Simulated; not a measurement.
# F6Rb2KCr, a composed functional: a self-consistent calculation at fixed positions

Program: an electronic-structure code (development build), plane waves with its own PAW datasets. The cell is disordered. It was generated, and needn't be a real material.

## Input

Lengths are in Å, energies in eV and positions fractional. Keys for the starting density, mixing and convergence are left out.

```yaml
crystal:
  lattice:
    - [5.857222, -0.132835, -0.311357]
    - [0.790509, 5.705479, -1.347366]
    - [-1.10169, -0.934469, 6.048192]
  atoms:
    - { symbol: F, position: [0.632555, 0.302568, 0.298352] }
    - { symbol: F, position: [0.87335, 0.283315, 0.852751] }
    - { symbol: F, position: [0.217166, 0.724212, 0.196146] }
    - { symbol: F, position: [0.813738, 0.070891, 0.38746] }
    - { symbol: F, position: [0.515252, 0.030048, 0.239038] }
    - { symbol: F, position: [0.948101, 0.835754, 0.552612] }
    - { symbol: Rb, position: [0.091532, 0.362393, 0.312934] }
    - { symbol: Rb, position: [0.800558, 0.76813, 0.910387] }
    - { symbol: K, position: [0.424351, 0.29231, 0.857451] }
    - { symbol: Cr, position: [0.592544, 0.704574, 0.35935] }
kpoints:
  mp_grid: { grid: [3, 4, 3], shift: [0.0, 0.5, 0.0] }
magnetization:
  spin_polarized: false
scf:
  occupations: { method: fermi_dirac }
  lower_state_search: "off"
hamiltonian:
  pseudopotentials: { kind: paw }
  xc: { exchange: { b88: 0.11, rpbe: 0.89 }, correlation: pbesol }
basis:
  ecutwfc: 420
```

## Result

- Free energy: -16361.7533 eV per cell, -1636.1753 eV per atom (its zero depends on the PAW datasets)
- Energy extrapolated to zero smearing: -16361.5348 eV per cell
- Valence electrons: 83
- k-points at the start of the run: 18
- Spin: not polarised

Electrons near each atom are the smooth valence density's integral over a sphere (radii in Å: F 0.96, Rb 1.40, K 1.40, Cr 1.40). The spheres may overlap, only waves up to 11 Å⁻¹ are summed, and the values aren't ionic charges.

| Atom | Electrons |
|---|---|
| F 1 | 6.66 |
| F 2 | 6.67 |
| F 3 | 6.64 |
| F 4 | 6.62 |
| F 5 | 6.68 |
| F 6 | 6.62 |
| Rb 7 | 7.51 |
| Rb 8 | 7.50 |
| K 9 | 7.83 |
| Cr 10 | 12.72 |

Long-wave Fourier components of the smooth valence density, as its integral over the cell times exp(-iG·r), in electrons:

| h k l | d, Å | Re | Im |
|---|---|---|---|
| 1 0 0 | 5.712 | -4.44 | 18.2 |
| 0 0 1 | 5.617 | -6.42 | -22.3 |
| 0 1 0 | 5.442 | 2.32 | 1.50 |
| 0 1 -1 | 4.942 | -11.1 | -5.41 |
| 1 0 -1 | 4.460 | -1.13 | -18.8 |
| 1 1 -1 | 4.190 | 0.70 | 2.25 |
| 1 1 0 | 4.021 | 0.06 | 7.64 |
| 1 -1 0 | 3.864 | 0.84 | 5.92 |
| 1 0 1 | 3.666 | -1.89 | 5.27 |
| 1 -1 1 | 3.405 | 3.19 | 4.81 |
| 0 1 1 | 3.334 | 1.85 | -8.92 |
| 1 -1 -1 | 3.000 | -15.6 | -16.7 |
| 0 1 -2 | 2.995 | -8.29 | 13.8 |
| 1 1 -2 | 2.943 | -7.81 | 6.65 |

This state isn't known to be the ground state.
